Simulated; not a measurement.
# Na4, a composed functional: a self-consistent calculation at fixed positions

Program: an electronic-structure code (development build), plane waves with its own PAW datasets. The cell is strained, with displaced atoms. It was generated, and needn't be a real material.

## Input

Lengths are in Å, energies in eV and positions fractional. Keys for the starting density, mixing and convergence are left out.

```yaml
crystal:
  lattice:
    - [-0.029825, 4.227853, 4.210263]
    - [6.332947, -2.126211, 2.072679]
    - [2.11431, 2.101378, -2.107496]
  atoms:
    - { symbol: Na, position: [0.956275, 0.999698, 0.008267] }
    - { symbol: Na, position: [0.977119, 0.505705, 0.523324] }
    - { symbol: Na, position: [0.449186, 0.224902, 0.252668] }
    - { symbol: Na, position: [0.455313, 0.749001, 0.789831] }
kpoints:
  mp_grid: { grid: [2, 2, 3], shift: [0, 0, 0] }
magnetization:
  spin_polarized: false
scf:
  occupations: { method: fermi_dirac }
hamiltonian:
  pseudopotentials: { kind: paw }
  xc: { exchange: pbesol, correlation: pbesol, exx: { coeff: 0.116 } }
basis:
  ecutwfc: 420
```

## Result

The hybrid ran on the mesh above. Its free energy and density were then corrected to a 3×3×5 mesh, by adding the change that a PBEsol run showed between the two meshes.

- Free energy: -5909.6613 eV per cell, -1477.4153 eV per atom (its zero depends on the PAW datasets)
- Valence electrons: 36
- k-points at the start of the run: 8
- Spin: not polarised

Electrons near each atom are the smooth valence density's integral over a sphere (radii in Å: Na 1.40). The spheres may overlap, only waves up to 11 Å⁻¹ are summed, and the values aren't ionic charges.

| Atom | Electrons |
|---|---|
| Na 1 | 8.21 |
| Na 2 | 8.21 |
| Na 3 | 8.21 |
| Na 4 | 8.21 |

Long-wave Fourier components of the smooth valence density, as its integral over the cell times exp(-iG·r), in electrons:

| h k l | d, Å | Re | Im |
|---|---|---|---|
| 0 1 0 | 6.882 | 1.26 | 0.42 |
| 1 0 0 | 5.966 | 0.34 | -1.42 |
| 1 -1 0 | 4.532 | -1.00 | 0.51 |
| 1 1 0 | 4.485 | -1.58 | 0.72 |
| 0 0 1 | 3.592 | 1.69 | 0.44 |
| 0 1 1 | 3.446 | 0.15 | -0.91 |
| 0 2 0 | 3.441 | 0.33 | -2.70 |
| 1 0 -1 | 3.078 | -1.26 | -0.32 |
| 1 0 1 | 3.077 | -1.95 | 1.19 |
| 1 -2 0 | 2.994 | 25.8 | 4.97 |
| 1 -1 -1 | 2.992 | 24.8 | 8.72 |
| 2 0 0 | 2.983 | 22.9 | 12.8 |
| 1 1 1 | 2.977 | 25.6 | 4.39 |
| 0 1 -1 | 2.974 | 26.0 | 3.91 |

This state isn't known to be the ground state.
